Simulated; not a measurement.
# Be4Te4, PBE: a self-consistent calculation at fixed positions

Program: an electronic-structure code (development build), plane waves with its own PAW datasets. The cell is strained, with displaced atoms. It was generated, and needn't be a real material.

## Input

Lengths are in Å, energies in eV and positions fractional. Keys for the starting density, mixing and convergence are left out.

```yaml
crystal:
  lattice:
    - [-2.739134, 5.776501, 3.023166]
    - [2.769621, -2.676077, 5.652471]
    - [2.707272, 2.820602, 0.103437]
  atoms:
    - { symbol: Be, position: [0.003434, 0.98616, 0.106252] }
    - { symbol: Be, position: [0.994778, 0.513493, 0.425697] }
    - { symbol: Be, position: [0.492355, 0.738976, 0.716451] }
    - { symbol: Be, position: [0.49376, 0.248425, 0.232083] }
    - { symbol: Te, position: [0.112705, 0.207023, 0.42037] }
    - { symbol: Te, position: [0.101672, 0.691292, 0.920431] }
    - { symbol: Te, position: [0.628784, 0.941369, 0.175177] }
    - { symbol: Te, position: [0.601289, 0.442905, 0.709721] }
kpoints:
  mp_grid: { grid: [3, 3, 5], shift: [0.5, 0.0, 0.5] }
magnetization:
  spin_polarized: false
scf:
  occupations: { method: fermi_dirac, width: 0.0145 }
  lower_state_search: "off"
hamiltonian:
  pseudopotentials: { kind: paw }
  xc: pbe
basis:
  ecutwfc: 420
```

## Result

- Free energy: -28292.3076 eV per cell, -3536.5384 eV per atom (its zero depends on the PAW datasets)
- Energy extrapolated to zero smearing: -28292.3076 eV per cell
- Valence electrons: 72
- k-points at the start of the run: 23
- Spin: not polarised

Electrons near each atom are the smooth valence density's integral over a sphere (radii in Å: Be 1.31, Te 1.40). The spheres may overlap, only waves up to 11 Å⁻¹ are summed, and the values aren't ionic charges.

| Atom | Electrons |
|---|---|
| Be 1 | 2.04 |
| Be 2 | 2.09 |
| Be 3 | 1.96 |
| Be 4 | 1.96 |
| Te 5 | 14.33 |
| Te 6 | 14.38 |
| Te 7 | 14.27 |
| Te 8 | 14.34 |

Long-wave Fourier components of the smooth valence density, as its integral over the cell times exp(-iG·r), in electrons:

| h k l | d, Å | Re | Im |
|---|---|---|---|
| 0 1 0 | 6.773 | -1.45 | -0.09 |
| 1 0 0 | 6.606 | 0.94 | 0.90 |
| 1 -1 0 | 5.093 | 1.97 | 1.16 |
| 1 1 0 | 4.434 | -1.18 | 2.67 |
| 1 0 1 | 3.808 | -0.32 | -0.07 |
| 0 0 1 | 3.681 | 2.07 | -0.09 |
| 0 2 0 | 3.387 | -1.10 | 1.34 |
| 1 -1 1 | 3.336 | 3.62 | -3.02 |
| 0 1 1 | 3.326 | -1.61 | -1.65 |
| 2 0 0 | 3.303 | 9.84 | -39.7 |
| 1 1 1 | 3.302 | -0.42 | 40.8 |
| 1 -2 0 | 3.198 | -4.87 | 38.8 |
| 0 1 -1 | 3.149 | 5.70 | 38.7 |
| 2 -1 0 | 3.144 | -3.46 | 0.25 |

This state isn't known to be the ground state.
